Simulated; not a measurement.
# Ru4O8, a composed functional: a self-consistent calculation at fixed positions

Program: an electronic-structure code (development build), plane waves with its own PAW datasets. The cell is a slab in vacuum. It was generated, and needn't be a real material.

## Input

Lengths are in Å, energies in eV and positions fractional. Keys for the starting density, mixing and convergence are left out.

```yaml
crystal:
  lattice:
    - [4.590418, 0.0, 0.0]
    - [-0.091612, -4.578503, 0.0]
    - [0.0, 0.0, 21.71880875]
  atoms:
    - { symbol: Ru, position: [0.992594, 0.994206, 0.45969557] }
    - { symbol: Ru, position: [0.958668, 0.013157, 0.60049265] }
    - { symbol: Ru, position: [0.484221, 0.478537, 0.39429097] }
    - { symbol: Ru, position: [0.449703, 0.516552, 0.5281641] }
    - { symbol: O, position: [0.334966, 0.32051, 0.4647932] }
    - { symbol: O, position: [0.296669, 0.311632, 0.60863415] }
    - { symbol: O, position: [0.789866, 0.17852, 0.39189183] }
    - { symbol: O, position: [0.780787, 0.164738, 0.53383121] }
    - { symbol: O, position: [0.728272, 0.678986, 0.4656219] }
    - { symbol: O, position: [0.649453, 0.728601, 0.60237667] }
    - { symbol: O, position: [0.170941, 0.799128, 0.39136585] }
    - { symbol: O, position: [0.199305, 0.79887, 0.53635828] }
kpoints:
  mp_grid: { grid: [4, 4, 1], shift: [0.0, 0.5, 0.0] }
magnetization:
  spin_polarized: false
scf:
  occupations: { method: fermi_dirac }
  lower_state_search: "off"
hamiltonian:
  pseudopotentials: { kind: paw }
  xc: { exchange: b88, correlation: lda }
efield:
  axis: 3
  dipole_correction: true
  amplitude: -0.115
basis:
  ecutwfc: 420
```

## Result

- Free energy: -28374.8013 eV per cell, -2364.5668 eV per atom (its zero depends on the PAW datasets)
- Energy extrapolated to zero smearing: -28374.6363 eV per cell
- Valence electrons: 112
- k-points at the start of the run: 8
- Spin: not polarised

Electrons near each atom are the smooth valence density's integral over a sphere (radii in Å: Ru 1.40, O 0.95). The spheres may overlap, only waves up to 11 Å⁻¹ are summed, and the values aren't ionic charges.

| Atom | Electrons |
|---|---|
| Ru 1 | 15.68 |
| Ru 2 | 15.45 |
| Ru 3 | 15.32 |
| Ru 4 | 16.28 |
| O 5 | 5.95 |
| O 6 | 5.52 |
| O 7 | 5.60 |
| O 8 | 5.75 |
| O 9 | 5.74 |
| O 10 | 5.60 |
| O 11 | 5.59 |
| O 12 | 5.81 |

Long-wave Fourier components of the smooth valence density, as its integral over the cell times exp(-iG·r), in electrons:

| h k l | d, Å | Re | Im |
|---|---|---|---|
| 0 0 1 | 21.719 | -98.0 | -1.71 |
| 0 0 2 | 10.859 | 62.4 | 2.43 |
| 0 0 3 | 7.240 | -20.5 | -1.83 |
| 0 0 4 | 5.430 | -11.4 | 0.44 |
| 1 0 0 | 4.590 | -1.35 | -0.76 |
| 0 1 0 | 4.579 | 1.07 | 0.17 |
| 1 0 1 | 4.490 | 0.42 | 6.15 |
| 1 0 -1 | 4.490 | 1.78 | -4.43 |
| 0 1 1 | 4.480 | -1.38 | 6.42 |
| 0 1 -1 | 4.480 | -0.25 | -7.71 |
| 0 0 5 | 4.344 | 23.8 | 0.75 |
| 1 0 2 | 4.228 | 0.28 | -8.25 |
| 1 0 -2 | 4.228 | -1.46 | 5.92 |
| 0 1 2 | 4.219 | 1.18 | -8.30 |

This state isn't known to be the ground state.
